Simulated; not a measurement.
# Gd4Pt4, PBE: a self-consistent calculation at fixed positions

Program: an electronic-structure code (development build), plane waves with its own PAW datasets. The cell is a crystal's, with a point defect. It was generated, and needn't be a real material.

## Input

Lengths are in Å, energies in eV and positions fractional. Keys for the starting density, mixing and convergence are left out.

```yaml
crystal:
  lattice:
    - [7.158907, 0.06194, -0.041403]
    - [0.038544, 4.476336, 0.073393]
    - [-0.032214, 0.091766, 5.865659]
  atoms:
    - { symbol: Gd, position: [0.036747, 0.247059, 0.648428] }
    - { symbol: Pt, position: [0.466832, 0.746141, 0.159731] }
    - { symbol: Pt, position: [0.543968, 0.257236, 0.837136] }
    - { symbol: Pt, position: [0.954076, 0.753523, 0.338372] }
    - { symbol: Gd, position: [0.191244, 0.255677, 0.136783] }
    - { symbol: Pt, position: [0.316498, 0.759708, 0.643164] }
    - { symbol: Gd, position: [0.692057, 0.250604, 0.350137] }
    - { symbol: Gd, position: [0.805754, 0.745155, 0.860025] }
kpoints:
  mp_grid: { grid: [3, 4, 3], shift: [0.0, 0.5, 0.0] }
magnetization:
  spin_polarized: false
scf:
  occupations: { method: fermi_dirac }
  lower_state_search: "off"
hamiltonian:
  pseudopotentials: { kind: paw }
  xc: pbe
basis:
  ecutwfc: 420
```

## Result

- Free energy: -87398.3405 eV per cell, -10924.7926 eV per atom (its zero depends on the PAW datasets)
- Energy extrapolated to zero smearing: -87396.7844 eV per cell
- Valence electrons: 144
- k-points at the start of the run: 18
- Spin: not polarised

Electrons near each atom are the smooth valence density's integral over a sphere (radii in Å: Gd 1.40, Pt 1.40). The spheres may overlap, only waves up to 11 Å⁻¹ are summed, and the values aren't ionic charges.

| Atom | Electrons |
|---|---|
| Gd 1 | 16.10 |
| Pt 2 | 16.87 |
| Pt 3 | 16.88 |
| Pt 4 | 17.01 |
| Gd 5 | 15.88 |
| Pt 6 | 16.70 |
| Gd 7 | 15.91 |
| Gd 8 | 15.95 |

Long-wave Fourier components of the smooth valence density, as the integral over the cell of the density times exp(-iG·r), in electrons:

| h k l | d, Å | Re | Im |
|---|---|---|---|
| 1 0 0 | 7.158 | -1.58 | 2.20 |
| 0 0 1 | 5.863 | 0.14 | -0.76 |
| 1 0 -1 | 4.562 | -18.4 | 2.21 |
| 1 0 1 | 4.510 | -16.0 | -0.93 |
| 0 1 0 | 4.474 | -0.51 | 1.20 |
| 1 1 0 | 3.824 | 0.76 | -1.76 |
| 1 -1 0 | 3.764 | 0.82 | 0.17 |
| 0 1 1 | 3.613 | 2.08 | 0.29 |
| 2 0 0 | 3.579 | 7.88 | 0.90 |
| 0 1 -1 | 3.503 | -5.38 | -0.50 |
| 1 1 1 | 3.235 | -18.6 | 2.22 |
| 1 -1 -1 | 3.217 | 18.7 | 0.90 |
| 1 1 -1 | 3.172 | -20.7 | 0.10 |
| 1 -1 1 | 3.121 | 20.9 | -1.47 |

This state isn't known to be the ground state. Spin polarisation was switched off, and a magnetic state may lie much lower.
